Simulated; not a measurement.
# O4Zr2, PBE: a self-consistent calculation at fixed positions

Program: an electronic-structure code (development build), plane waves with its own PAW datasets. The cell matches entry 1525705 of the Crystallography Open Database, at 1.000 times its volume per atom.

## Input

Lengths are in Å, energies in eV and positions fractional. Keys for the starting density, mixing and convergence are left out.

```yaml
crystal:
  lattice:
    - [3.5781, 0.0, 0.0]
    - [0.0, 3.5781, 0.0]
    - [0.0, 0.0, 5.1623]
  atoms:
    - { symbol: O, position: [0.0, 0.5, 0.0484] }
    - { symbol: O, position: [0.0, 0.5, 0.5484] }
    - { symbol: O, position: [0.5, 0.0, 0.4516] }
    - { symbol: O, position: [0.5, 0.0, 0.9516] }
    - { symbol: Zr, position: [0.0, 0.0, 0.0] }
    - { symbol: Zr, position: [0.5, 0.5, 0.5] }
kpoints:
  mp_grid: { grid: [5, 5, 4], shift: [0.5, 0.5, 0.0] }
magnetization:
  spin_polarized: false
scf:
  occupations: { method: fermi_dirac }
  lower_state_search: "off"
hamiltonian:
  pseudopotentials: { kind: paw }
  xc: pbe
basis:
  ecutwfc: 420
```

## Result

- Free energy: -10637.8856 eV per cell, -1772.9809 eV per atom (its zero depends on the PAW datasets)
- Energy extrapolated to zero smearing: -10637.8856 eV per cell
- Valence electrons: 48
- k-points at the start of the run: 18
- Spin: not polarised

Electrons near each atom are the smooth valence density's integral over a sphere (radii in Å: O 0.95, Zr 1.40). The spheres may overlap, only waves up to 11 Å⁻¹ are summed, and the values aren't ionic charges.

| Atom | Electrons |
|---|---|
| O 1 | 6.03 |
| O 2 | 6.03 |
| O 3 | 6.03 |
| O 4 | 6.03 |
| Zr 5 | 12.04 |
| Zr 6 | 12.04 |

Long-wave Fourier components of the smooth valence density, as its integral over the cell times exp(-iG·r), in electrons:

| h k l | d, Å | Re | Im |
|---|---|---|---|
| 0 1 1 | 2.941 | 11.6 | 0.00 |
| 0 1 -1 | 2.941 | 11.6 | 0.00 |
| 1 0 1 | 2.941 | 11.6 | 0.00 |
| 1 0 -1 | 2.941 | 11.6 | 0.00 |
| 0 0 2 | 2.581 | 23.9 | 0.00 |
| 1 1 0 | 2.530 | -6.65 | 0.00 |
| 1 -1 0 | 2.530 | -6.65 | 0.00 |
| 0 1 2 | 2.093 | 0.00 | 7.57 |
| 0 1 -2 | 2.093 | 0.00 | -7.57 |
| 1 0 2 | 2.093 | 0.00 | -7.57 |
| 1 0 -2 | 2.093 | 0.00 | 7.57 |
| 1 1 2 | 1.807 | -3.49 | 0.00 |
| 1 1 -2 | 1.807 | -3.49 | 0.00 |
| 1 -1 2 | 1.807 | -3.49 | 0.00 |

This state isn't known to be the ground state.
